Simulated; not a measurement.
# YbPt5, r2SCANh: a self-consistent calculation at fixed positions

Program: an electronic-structure code (development build), plane waves with its own PAW datasets. The cell is a known structure type with other elements put in, at an estimated volume. It was generated, and needn't be a real material.

## Input

Lengths are in Å, energies in eV and positions fractional. Keys for the starting density, mixing and convergence are left out.

```yaml
crystal:
  lattice:
    - [5.222407, 0.0, 0.0]
    - [-2.611203, 4.52274, 0.0]
    - [0.0, 0.0, 4.30548]
  atoms:
    - { symbol: Yb, position: [0.0, 0.0, 0.0], spin: 1.0 }
    - { symbol: Pt, position: [0.5, 0.0, 0.5] }
    - { symbol: Pt, position: [0.5, 0.5, 0.5] }
    - { symbol: Pt, position: [0.0, 0.5, 0.5] }
    - { symbol: Pt, position: [0.3333, 0.6667, 0.0] }
    - { symbol: Pt, position: [0.6666, 0.3333, 0.0] }
kpoints:
  mp_grid: { grid: [2, 2, 3], shift: [0, 0, 0] }
magnetization:
  spin_polarized: true
scf:
  occupations: { method: fermi_dirac }
hamiltonian:
  pseudopotentials: { kind: paw }
  xc: r2scanh
basis:
  ecutwfc: 500
```

## Result

The hybrid ran on the mesh above. Its free energy and density were then corrected to a 4×4×4 mesh, by adding the change that an r2SCAN run showed between the two meshes.

- Free energy: -76484.1921 eV per cell, -12747.3653 eV per atom (its zero depends on the PAW datasets)
- Valence electrons: 114
- k-points at the start of the run: 6
- Spin: collinear
- Total spin moment of the cell: about 0.7 μB

Electrons near each atom are the smooth valence density's integral over a sphere (radii in Å: Yb 1.40, Pt 1.40). The spheres may overlap, only waves up to 11 Å⁻¹ are summed, and the values aren't ionic charges. The spin moments are the program's own, from other spheres that don't overlap.

| Atom | Electrons | Spin moment, μB |
|---|---|---|
| Yb 1 | 21.95 | 0.31 |
| Pt 2 | 17.36 | 0.03 |
| Pt 3 | 17.36 | 0.03 |
| Pt 4 | 17.36 | 0.03 |
| Pt 5 | 17.30 | 0.02 |
| Pt 6 | 17.30 | 0.02 |

Long-wave Fourier components of the smooth valence density, as the integral over the cell of the density times exp(-iG·r), in electrons:

| h k l | d, Å | Re | Im |
|---|---|---|---|
| 0 1 0 | 4.523 | -8.79 | 0.00 |
| 1 0 0 | 4.523 | -8.79 | 0.00 |
| 1 -1 0 | 4.523 | -8.79 | 0.00 |
| 0 0 1 | 4.306 | 5.58 | 0.00 |
| 0 1 1 | 3.118 | 16.7 | 0.00 |
| 0 1 -1 | 3.118 | 16.7 | 0.00 |
| 1 0 1 | 3.118 | 16.7 | 0.00 |
| 1 0 -1 | 3.118 | 16.7 | 0.00 |
| 1 -1 1 | 3.118 | 16.7 | 0.00 |
| 1 -1 -1 | 3.118 | 16.7 | 0.00 |
| 1 1 0 | 2.611 | 24.2 | 0.01 |
| 1 -2 0 | 2.611 | 24.2 | 0.01 |
| 2 -1 0 | 2.611 | 24.2 | 0.01 |
| 0 2 0 | 2.261 | 28.8 | 0.00 |

This state isn't known to be the ground state. The atoms' spin moments are those before the correction to the finer mesh.
